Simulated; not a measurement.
# Pt2Tl4, PBE: a self-consistent calculation at fixed positions

Program: an electronic-structure code (development build), plane waves with its own PAW datasets. The cell is a crystal's, with a point defect. It was generated, and needn't be a real material.

## Input

Lengths are in Å, energies in eV and positions fractional. Keys for the starting density, mixing and convergence are left out.

```yaml
crystal:
  lattice:
    - [-0.004015, 0.06638, 5.734405]
    - [3.384517, -3.333651, 2.824055]
    - [3.342916, 3.288035, -2.828976]
  atoms:
    - { symbol: Pt, position: [0.216699, 0.012786, 0.001923] }
    - { symbol: Tl, position: [0.707578, 0.026158, 0.029142] }
    - { symbol: Tl, position: [0.672137, 0.529085, 0.843064] }
    - { symbol: Pt, position: [0.189428, 0.129202, 0.492971] }
    - { symbol: Tl, position: [0.312373, 0.504558, 0.183683] }
    - { symbol: Tl, position: [0.877013, 0.787867, 0.494645] }
kpoints:
  mp_grid: { grid: [4, 4, 4], shift: [0.5, 0.0, 0.5] }
magnetization:
  spin_polarized: false
scf:
  occupations: { method: methfessel_paxton, width: 0.0156 }
  lower_state_search: "off"
hamiltonian:
  pseudopotentials: { kind: paw }
  xc: pbe
basis:
  ecutwfc: 420
```

## Result

- Free energy: -70820.2929 eV per cell, -11803.3822 eV per atom (its zero depends on the PAW datasets)
- Energy extrapolated to zero smearing: -70820.2929 eV per cell
- Valence electrons: 88
- k-points at the start of the run: 32
- Spin: not polarised

Electrons near each atom are the smooth valence density's integral over a sphere (radii in Å: Pt 1.40, Tl 1.40). The spheres may overlap, only waves up to 11 Å⁻¹ are summed, and the values aren't ionic charges.

| Atom | Electrons |
|---|---|
| Pt 1 | 17.01 |
| Tl 2 | 11.59 |
| Tl 3 | 11.38 |
| Pt 4 | 16.86 |
| Tl 5 | 11.39 |
| Tl 6 | 11.36 |

Long-wave Fourier components of the smooth valence density, as its integral over the cell times exp(-iG·r), in electrons:

| h k l | d, Å | Re | Im |
|---|---|---|---|
| 0 1 0 | 4.775 | 17.1 | -1.78 |
| 0 0 1 | 4.710 | 9.13 | -3.71 |
| 1 0 0 | 4.404 | 4.43 | -11.7 |
| 1 0 -1 | 4.366 | -1.63 | 3.13 |
| 1 1 0 | 4.361 | -3.15 | -9.76 |
| 1 1 -1 | 4.302 | -1.83 | -0.96 |
| 0 1 1 | 3.364 | 0.74 | -1.36 |
| 0 1 -1 | 3.343 | 3.37 | 1.10 |
| 2 1 -1 | 2.867 | 13.9 | -8.97 |
| 1 -1 0 | 2.689 | 20.3 | -9.65 |
| 1 -1 -1 | 2.686 | -20.6 | 1.59 |
| 1 0 1 | 2.665 | -18.7 | 1.41 |
| 1 1 1 | 2.660 | 20.2 | -1.36 |
| 1 2 0 | 2.660 | -17.3 | -7.90 |

This state isn't known to be the ground state.
